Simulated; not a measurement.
# Sc4Te6Si4, PBE: a self-consistent calculation at fixed positions

Program: an electronic-structure code (development build), plane waves with its own PAW datasets. The cell is a slab in vacuum. It was generated, and needn't be a real material.

## Input

Lengths are in Å, energies in eV and positions fractional. Keys for the starting density, mixing and convergence are left out.

```yaml
crystal:
  lattice:
    - [4.582546, 0.0, 0.0]
    - [-0.001257, -9.844745, 0.0]
    - [0.0, 0.0, 22.97741244]
  atoms:
    - { symbol: Sc, position: [0.058117, 0.162698, 0.47076887] }
    - { symbol: Sc, position: [0.040574, 0.850361, 0.54043958] }
    - { symbol: Sc, position: [0.989502, 0.32623, 0.63483487] }
    - { symbol: Sc, position: [0.007671, 0.697736, 0.4013078] }
    - { symbol: Te, position: [0.45753, 0.44517, 0.41092691] }
    - { symbol: Te, position: [0.474836, 0.577702, 0.60380594] }
    - { symbol: Te, position: [0.445067, 0.091517, 0.56417052] }
    - { symbol: Te, position: [0.512375, 0.937699, 0.44251516] }
    - { symbol: Te, position: [0.061431, 0.02475, 0.36516514] }
    - { symbol: Te, position: [0.016587, 0.524594, 0.51660818] }
    - { symbol: Si, position: [0.586894, 0.150986, 0.38709392] }
    - { symbol: Si, position: [0.51209, 0.810123, 0.62917843] }
    - { symbol: Si, position: [0.472535, 0.32741, 0.54801288] }
    - { symbol: Si, position: [0.592496, 0.678291, 0.48433483] }
kpoints:
  mp_grid: { grid: [4, 2, 1], shift: [0.0, 0.5, 0.0] }
magnetization:
  spin_polarized: false
scf:
  occupations: { method: fermi_dirac }
hamiltonian:
  pseudopotentials: { kind: paw }
  xc: pbe
basis:
  ecutwfc: 420
efield:
  axis: 3
  dipole_correction: true
  amplitude: 0.292
```

## Result

- Free energy: -52960.4765 eV per cell, -3782.8912 eV per atom (its zero depends on the PAW datasets)
- Energy extrapolated to zero smearing: -52960.2553 eV per cell
- Valence electrons: 156
- k-points at the start of the run: 4
- Spin: not polarised

Electrons near each atom are the smooth valence density's integral over a sphere (radii in Å: Sc 1.40, Te 1.40, Si 1.40). The spheres may overlap, only waves up to 11 Å⁻¹ are summed, and the values aren't ionic charges.

| Atom | Electrons |
|---|---|
| Sc 1 | 9.49 |
| Sc 2 | 9.36 |
| Sc 3 | 9.28 |
| Sc 4 | 9.35 |
| Te 5 | 14.02 |
| Te 6 | 14.20 |
| Te 7 | 14.24 |
| Te 8 | 14.25 |
| Te 9 | 14.24 |
| Te 10 | 14.16 |
| Si 11 | 3.34 |
| Si 12 | 3.11 |
| Si 13 | 3.35 |
| Si 14 | 3.29 |

Long-wave Fourier components of the smooth valence density, as its integral over the cell times exp(-iG·r), in electrons:

| h k l | d, Å | Re | Im |
|---|---|---|---|
| 0 0 1 | 22.977 | -132 | -4.89 |
| 0 0 2 | 11.489 | 73.9 | 6.93 |
| 0 1 0 | 9.845 | 2.65 | 0.24 |
| 0 1 1 | 9.049 | -0.07 | -16.3 |
| 0 1 -1 | 9.049 | -3.35 | 13.3 |
| 0 0 3 | 7.659 | -12.4 | -5.07 |
| 0 1 2 | 7.476 | -2.33 | 22.8 |
| 0 1 -2 | 7.476 | 2.74 | -15.1 |
| 0 1 3 | 6.045 | 1.68 | -15.1 |
| 0 1 -3 | 6.045 | -2.62 | 5.69 |
| 0 0 4 | 5.744 | -26.0 | 0.51 |
| 0 1 4 | 4.962 | 2.36 | -1.00 |
| 0 1 -4 | 4.962 | 3.23 | 5.85 |
| 0 2 0 | 4.922 | 32.2 | -11.0 |

This state isn't known to be the ground state.
